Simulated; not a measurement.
# Br5SnRb2, PBE: a self-consistent calculation at fixed positions

Program: an electronic-structure code (development build), plane waves with its own PAW datasets. The cell is a crystal's, with a point defect. It was generated, and needn't be a real material.

## Input

Lengths are in Å, energies in eV and positions fractional. Keys for the starting density, mixing and convergence are left out.

```yaml
crystal:
  lattice:
    - [-0.035921, 5.464837, 5.354404]
    - [5.451081, -0.077627, 5.39611]
    - [5.411306, 5.466768, -0.037852]
  atoms:
    - { symbol: Br, position: [0.708317, 0.279034, 0.286796] }
    - { symbol: Br, position: [0.25987, 0.737484, 0.255326] }
    - { symbol: Br, position: [0.238171, 0.766436, 0.750909] }
    - { symbol: Br, position: [0.733134, 0.252938, 0.77887] }
    - { symbol: Br, position: [0.740406, 0.694354, 0.282332] }
    - { symbol: Sn, position: [0.496977, 0.493678, 0.464039] }
    - { symbol: Rb, position: [0.249468, 0.283038, 0.213333] }
    - { symbol: Rb, position: [0.768453, 0.740656, 0.763693] }
kpoints:
  mp_grid: { grid: [3, 3, 3], shift: [0.5, 0.5, 0.5] }
magnetization:
  spin_polarized: false
scf:
  occupations: { method: methfessel_paxton, width: 0.2448 }
  lower_state_search: "off"
hamiltonian:
  pseudopotentials: { kind: paw }
  xc: pbe
total_charge: -1
basis:
  ecutwfc: 420
```

## Result

- Free energy: -26478.2648 eV per cell, -3309.7831 eV per atom (its zero depends on the PAW datasets)
- Energy extrapolated to zero smearing: -26478.2648 eV per cell
- Valence electrons: 68
- k-points at the start of the run: 14
- Spin: not polarised

Electrons near each atom are the smooth valence density's integral over a sphere (radii in Å: Br 1.40, Sn 1.40, Rb 1.40). The spheres may overlap, only waves up to 11 Å⁻¹ are summed, and the values aren't ionic charges.

| Atom | Electrons |
|---|---|
| Br 1 | 6.47 |
| Br 2 | 6.21 |
| Br 3 | 6.10 |
| Br 4 | 6.10 |
| Br 5 | 6.22 |
| Sn 6 | 12.77 |
| Rb 7 | 7.44 |
| Rb 8 | 7.43 |

Long-wave Fourier components of the smooth valence density, as its integral over the cell times exp(-iG·r), in electrons:

| h k l | d, Å | Re | Im |
|---|---|---|---|
| 0 1 0 | 6.352 | -16.9 | 5.24 |
| 0 0 1 | 6.292 | -11.0 | -7.72 |
| 1 0 0 | 6.288 | -13.5 | 5.18 |
| 1 1 1 | 6.234 | -14.1 | 2.76 |
| 1 0 1 | 5.504 | 3.49 | 3.31 |
| 0 1 1 | 5.449 | 3.53 | 5.73 |
| 1 1 0 | 5.394 | 15.2 | 1.22 |
| 1 -1 0 | 3.899 | 8.15 | -3.69 |
| 0 1 -1 | 3.881 | 16.4 | -6.77 |
| 1 1 2 | 3.846 | 6.93 | 7.96 |
| 1 2 1 | 3.834 | 16.6 | 1.27 |
| 1 0 -1 | 3.832 | 16.4 | -5.47 |
| 2 1 1 | 3.825 | 15.7 | 1.60 |
| 1 -1 1 | 3.336 | -6.83 | -4.50 |

This state isn't known to be the ground state.
